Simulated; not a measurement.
# Ce2Hg2Pt6Zn2, a composed functional: a self-consistent calculation at fixed positions

Program: an electronic-structure code (development build), plane waves with its own PAW datasets. The cell is a stack of two films. It was generated, and needn't be a real material.

## Input

Lengths are in Å, energies in eV and positions fractional. Keys for the starting density, mixing and convergence are left out.

```yaml
crystal:
  lattice:
    - [3.872496, -0.047449, -0.051459]
    - [0.047449, -3.754302, -0.027844]
    - [-0.219418, 0.118723, 16.510141]
  atoms:
    - { symbol: Ce, position: [0.615301, 0.017557, 0.17695] }
    - { symbol: Ce, position: [0.643598, 0.050199, 0.402197] }
    - { symbol: Hg, position: [0.157492, 0.481686, 0.060259] }
    - { symbol: Hg, position: [0.145204, 0.479113, 0.286621] }
    - { symbol: Pt, position: [0.706307, 0.124317, 0.671029] }
    - { symbol: Pt, position: [0.69495, 0.119024, 0.91327] }
    - { symbol: Pt, position: [0.720042, 0.659793, 0.539478] }
    - { symbol: Pt, position: [0.705448, 0.649622, 0.781501] }
    - { symbol: Pt, position: [0.2332, 0.164124, 0.53999] }
    - { symbol: Pt, position: [0.231152, 0.130777, 0.785138] }
    - { symbol: Zn, position: [0.229348, 0.653931, 0.664339] }
    - { symbol: Zn, position: [0.22583, 0.641086, 0.901249] }
kpoints:
  mp_grid: { grid: [5, 5, 1], shift: [0.5, 0.0, 0.0] }
magnetization:
  spin_polarized: false
scf:
  occupations: { method: fermi_dirac }
  lower_state_search: "off"
hamiltonian:
  pseudopotentials: { kind: paw }
  xc: { exchange: { b88: 0.71, slater: 0.29 }, correlation: pbe }
basis:
  ecutwfc: 420
```

## Result

- Free energy: -121768.4089 eV per cell, -10147.3674 eV per atom (its zero depends on the PAW datasets)
- Energy extrapolated to zero smearing: -121768.0794 eV per cell
- Valence electrons: 196
- k-points at the start of the run: 13
- Spin: not polarised

Electrons near each atom are the smooth valence density's integral over a sphere (radii in Å: Ce 1.40, Hg 1.40, Pt 1.40, Zn 1.40). The spheres may overlap, only waves up to 11 Å⁻¹ are summed, and the values aren't ionic charges.

| Atom | Electrons |
|---|---|
| Ce 1 | 9.30 |
| Ce 2 | 9.40 |
| Hg 3 | 18.55 |
| Hg 4 | 18.70 |
| Pt 5 | 17.17 |
| Pt 6 | 16.86 |
| Pt 7 | 17.07 |
| Pt 8 | 17.19 |
| Pt 9 | 17.05 |
| Pt 10 | 17.19 |
| Zn 11 | 11.56 |
| Zn 12 | 11.44 |

Long-wave Fourier components of the smooth valence density, as its integral over the cell times exp(-iG·r), in electrons:

| h k l | d, Å | Re | Im |
|---|---|---|---|
| 0 0 1 | 16.505 | -7.20 | 41.7 |
| 0 0 2 | 8.252 | -10.2 | -3.80 |
| 0 0 3 | 5.502 | -6.72 | 11.8 |
| 0 0 4 | 4.126 | 9.85 | -21.8 |
| 1 0 0 | 3.871 | -0.13 | -9.27 |
| 1 0 -1 | 3.791 | 18.4 | 1.57 |
| 0 1 0 | 3.753 | -8.68 | -8.30 |
| 1 0 1 | 3.747 | -7.06 | -20.4 |
| 0 1 -1 | 3.671 | -6.30 | -17.4 |
| 0 1 1 | 3.649 | -13.2 | 15.5 |
| 1 0 -2 | 3.540 | 3.70 | 3.28 |
| 1 0 2 | 3.469 | -3.66 | -1.31 |
| 0 1 -2 | 3.435 | -1.20 | -5.89 |
| 0 1 2 | 3.398 | 0.49 | 3.36 |

This state isn't known to be the ground state.
